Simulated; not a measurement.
# O2S2Ti2, r2SCAN with spin-orbit coupling: a self-consistent calculation at fixed positions

Program: an electronic-structure code (development build), plane waves with its own PAW datasets. The cell is a known structure type with other elements put in, at an estimated volume. It was generated, and needn't be a real material.

## Input

Lengths are in Å, energies in eV and positions fractional. Keys for the starting density, mixing and convergence are left out.

```yaml
crystal:
  lattice:
    - [3.612718, 0.0, 0.0]
    - [0.0, 3.20717, 0.0]
    - [0.0, 0.0, 7.676787]
  atoms:
    - { symbol: O, position: [0.75, 0.75, 0.9446] }
    - { symbol: O, position: [0.25, 0.25, 0.0554] }
    - { symbol: S, position: [0.25, 0.25, 0.66804] }
    - { symbol: S, position: [0.75, 0.75, 0.33196] }
    - { symbol: Ti, position: [0.25, 0.75, 0.88068], spin: 1, spin_axis: [0.0, 0.0, 1.0] }
    - { symbol: Ti, position: [0.75, 0.25, 0.11932], spin: 1, spin_axis: [0.0, 0.0, 1.0] }
kpoints:
  mp_grid: { grid: [5, 6, 3], shift: [0.5, 0.0, 0.5] }
magnetization:
  noncollinear: true
  spin_orbit: true
scf:
  occupations: { method: fermi_dirac }
hamiltonian:
  pseudopotentials: { kind: paw_fr }
  xc: r2scan
basis:
  ecutwfc: 500
```

## Result

- Free energy: -7963.5448 eV per cell, -1327.2575 eV per atom (its zero depends on the PAW datasets)
- Energy extrapolated to zero smearing: -7963.5445 eV per cell
- Valence electrons: 48
- k-points at the start of the run: 24
- Spin: spinor wavefunctions, with every site's spin moment under 0.01 μB

Electrons near each atom are the smooth valence density's integral over a sphere (radii in Å: O 0.95, S 1.32, Ti 1.40). The spheres may overlap, only waves up to 11 Å⁻¹ are summed, and the values aren't ionic charges.

| Atom | Electrons |
|---|---|
| O 1 | 5.91 |
| O 2 | 5.91 |
| S 3 | 5.39 |
| S 4 | 5.39 |
| Ti 5 | 11.92 |
| Ti 6 | 11.92 |

Long-wave Fourier components of the smooth valence density, as its integral over the cell times exp(-iG·r), in electrons:

| h k l | d, Å | Re | Im |
|---|---|---|---|
| 0 0 1 | 7.677 | 21.3 | 0.00 |
| 0 0 2 | 3.838 | 4.92 | 0.00 |
| 1 0 1 | 3.269 | 12.6 | 0.00 |
| 1 0 -1 | 3.269 | -12.6 | 0.00 |
| 0 1 1 | 2.959 | -8.16 | 0.00 |
| 0 1 -1 | 2.959 | 8.16 | 0.00 |
| 1 0 2 | 2.631 | 4.32 | 0.00 |
| 1 0 -2 | 2.631 | -4.32 | 0.00 |
| 0 0 3 | 2.559 | -0.18 | 0.00 |
| 0 1 2 | 2.461 | -19.8 | 0.00 |
| 0 1 -2 | 2.461 | 19.8 | 0.00 |
| 1 1 0 | 2.398 | 0.99 | 0.00 |
| 1 -1 0 | 2.398 | -0.99 | 0.00 |
| 1 1 1 | 2.289 | 2.70 | 0.00 |

This state isn't known to be the ground state.
